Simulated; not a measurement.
# La4S4F4, PBE: a self-consistent calculation at fixed positions

Program: an electronic-structure code (development build), plane waves with its own PAW datasets. The cell is strained, with displaced atoms. It was generated, and needn't be a real material.

## Input

Lengths are in Å, energies in eV and positions fractional. Keys for the starting density, mixing and convergence are left out.

```yaml
crystal:
  lattice:
    - [7.876093, 0.035933, 0.123436]
    - [0.017966, 4.091851, -0.030257]
    - [4.044946, -0.034441, 6.909587]
  atoms:
    - { symbol: La, position: [0.052849, 0.294541, 0.210679] }
    - { symbol: La, position: [0.547863, 0.267078, 0.205755] }
    - { symbol: La, position: [0.492512, 0.758118, 0.758349] }
    - { symbol: La, position: [0.990246, 0.717336, 0.751843] }
    - { symbol: S, position: [0.308836, 0.198954, 0.677022] }
    - { symbol: S, position: [0.863958, 0.167563, 0.594822] }
    - { symbol: S, position: [0.233321, 0.661785, 0.31256] }
    - { symbol: S, position: [0.675312, 0.783334, 0.338134] }
    - { symbol: F, position: [0.353201, 0.328285, 0.038862] }
    - { symbol: F, position: [0.927016, 0.118735, 0.012664] }
    - { symbol: F, position: [0.140202, 0.801616, 0.938505] }
    - { symbol: F, position: [0.654971, 0.706841, 0.960807] }
kpoints:
  mp_grid: { grid: [3, 5, 3], shift: [0.0, 0.0, 0.5] }
magnetization:
  spin_polarized: false
scf:
  occupations: { method: fermi_dirac }
  lower_state_search: "off"
hamiltonian:
  pseudopotentials: { kind: paw }
  xc: pbe
basis:
  ecutwfc: 420
```

## Result

- Free energy: -31861.8354 eV per cell, -2655.1530 eV per atom (its zero depends on the PAW datasets)
- Energy extrapolated to zero smearing: -31861.8354 eV per cell
- Valence electrons: 96
- k-points at the start of the run: 23
- Spin: not polarised

Electrons near each atom are the smooth valence density's integral over a sphere (radii in Å: La 1.40, S 1.32, F 0.96). The spheres may overlap, only waves up to 11 Å⁻¹ are summed, and the values aren't ionic charges.

| Atom | Electrons |
|---|---|
| La 1 | 8.48 |
| La 2 | 8.26 |
| La 3 | 8.24 |
| La 4 | 8.25 |
| S 5 | 5.47 |
| S 6 | 5.47 |
| S 7 | 5.59 |
| S 8 | 5.46 |
| F 9 | 6.82 |
| F 10 | 6.75 |
| F 11 | 6.77 |
| F 12 | 6.75 |

Long-wave Fourier components of the smooth valence density, as its integral over the cell times exp(-iG·r), in electrons:

| h k l | d, Å | Re | Im |
|---|---|---|---|
| 1 0 1 | 6.919 | 1.37 | -0.24 |
| 0 0 1 | 6.845 | 19.4 | 0.88 |
| 1 0 0 | 6.734 | 2.14 | -3.64 |
| 0 1 0 | 4.091 | 0.61 | 2.34 |
| 1 0 2 | 4.003 | 2.75 | 3.32 |
| 2 0 1 | 3.937 | -4.45 | -0.47 |
| 1 0 -1 | 3.895 | 0.80 | -5.00 |
| 0 1 -1 | 3.536 | 14.4 | -4.44 |
| 1 1 1 | 3.522 | 7.39 | 1.24 |
| 1 -1 1 | 3.521 | 14.8 | -1.09 |
| 1 1 0 | 3.521 | 1.98 | 2.34 |
| 0 1 1 | 3.489 | -14.7 | 5.18 |
| 1 -1 0 | 3.473 | 9.50 | 6.36 |
| 2 0 2 | 3.460 | 1.96 | -0.54 |

This state isn't known to be the ground state.
